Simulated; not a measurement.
# Nb4Cr4Hg4, PBE: a self-consistent calculation at fixed positions

Program: an electronic-structure code (development build), plane waves with its own PAW datasets. The cell is a known structure type with other elements put in, at an estimated volume. It was generated, and needn't be a real material.

## Input

Lengths are in Å, energies in eV and positions fractional. Keys for the starting density, mixing and convergence are left out.

```yaml
crystal:
  lattice:
    - [4.840813, 0.0, 0.0]
    - [0.0, 4.840813, 0.0]
    - [0.0, 0.0, 8.318557]
  atoms:
    - { symbol: Nb, position: [0.0, 0.5, 0.675] }
    - { symbol: Nb, position: [0.5, 0.0, 0.675] }
    - { symbol: Nb, position: [0.0, 0.0, 0.325] }
    - { symbol: Nb, position: [0.5, 0.5, 0.325] }
    - { symbol: Cr, position: [0.0, 0.0, 0.915] }
    - { symbol: Cr, position: [0.5, 0.5, 0.915] }
    - { symbol: Cr, position: [0.0, 0.5, 0.095] }
    - { symbol: Cr, position: [0.5, 0.0, 0.095] }
    - { symbol: Hg, position: [0.0, 0.0, 0.625] }
    - { symbol: Hg, position: [0.5, 0.5, 0.625] }
    - { symbol: Hg, position: [0.0, 0.5, 0.375] }
    - { symbol: Hg, position: [0.5, 0.0, 0.375] }
kpoints:
  mp_grid: { grid: [4, 4, 2], shift: [0.5, 0.5, 0.0] }
magnetization:
  spin_polarized: false
scf:
  occupations: { method: methfessel_paxton, width: 0.2285 }
  lower_state_search: "off"
hamiltonian:
  pseudopotentials: { kind: paw }
  xc: pbe
basis:
  ecutwfc: 420
```

## Result

- Free energy: -86947.0810 eV per cell, -7245.5901 eV per atom (its zero depends on the PAW datasets)
- Energy extrapolated to zero smearing: -86947.0834 eV per cell
- Valence electrons: 188
- k-points at the start of the run: 6
- Spin: not polarised

Electrons near each atom are the smooth valence density's integral over a sphere (radii in Å: Nb 1.40, Cr 1.40, Hg 1.40). The spheres may overlap, only waves up to 11 Å⁻¹ are summed, and the values aren't ionic charges.

| Atom | Electrons |
|---|---|
| Nb 1 | 11.94 |
| Nb 2 | 11.94 |
| Nb 3 | 11.96 |
| Nb 4 | 11.96 |
| Cr 5 | 13.12 |
| Cr 6 | 13.12 |
| Cr 7 | 13.22 |
| Cr 8 | 13.22 |
| Hg 9 | 19.64 |
| Hg 10 | 19.64 |
| Hg 11 | 19.68 |
| Hg 12 | 19.68 |

Long-wave Fourier components of the smooth valence density, as its integral over the cell times exp(-iG·r), in electrons:

| h k l | d, Å | Re | Im |
|---|---|---|---|
| 0 0 1 | 8.319 | -29.7 | -1.40 |
| 0 0 2 | 4.159 | -2.33 | -1.22 |
| 1 1 1 | 3.166 | 0.64 | 31.7 |
| 1 1 -1 | 3.166 | 0.64 | -31.7 |
| 1 -1 1 | 3.166 | 0.64 | 31.7 |
| 1 -1 -1 | 3.166 | 0.64 | -31.7 |
| 0 0 3 | 2.773 | 52.7 | 0.43 |
| 1 1 2 | 2.643 | 1.94 | 5.36 |
| 1 1 -2 | 2.643 | 1.94 | -5.36 |
| 1 -1 2 | 2.643 | 1.94 | 5.36 |
| 1 -1 -2 | 2.643 | 1.94 | -5.36 |
| 0 2 0 | 2.420 | 92.1 | 0.00 |
| 2 0 0 | 2.420 | 92.1 | 0.00 |
| 0 2 1 | 2.324 | -10.1 | -0.83 |

This state isn't known to be the ground state.
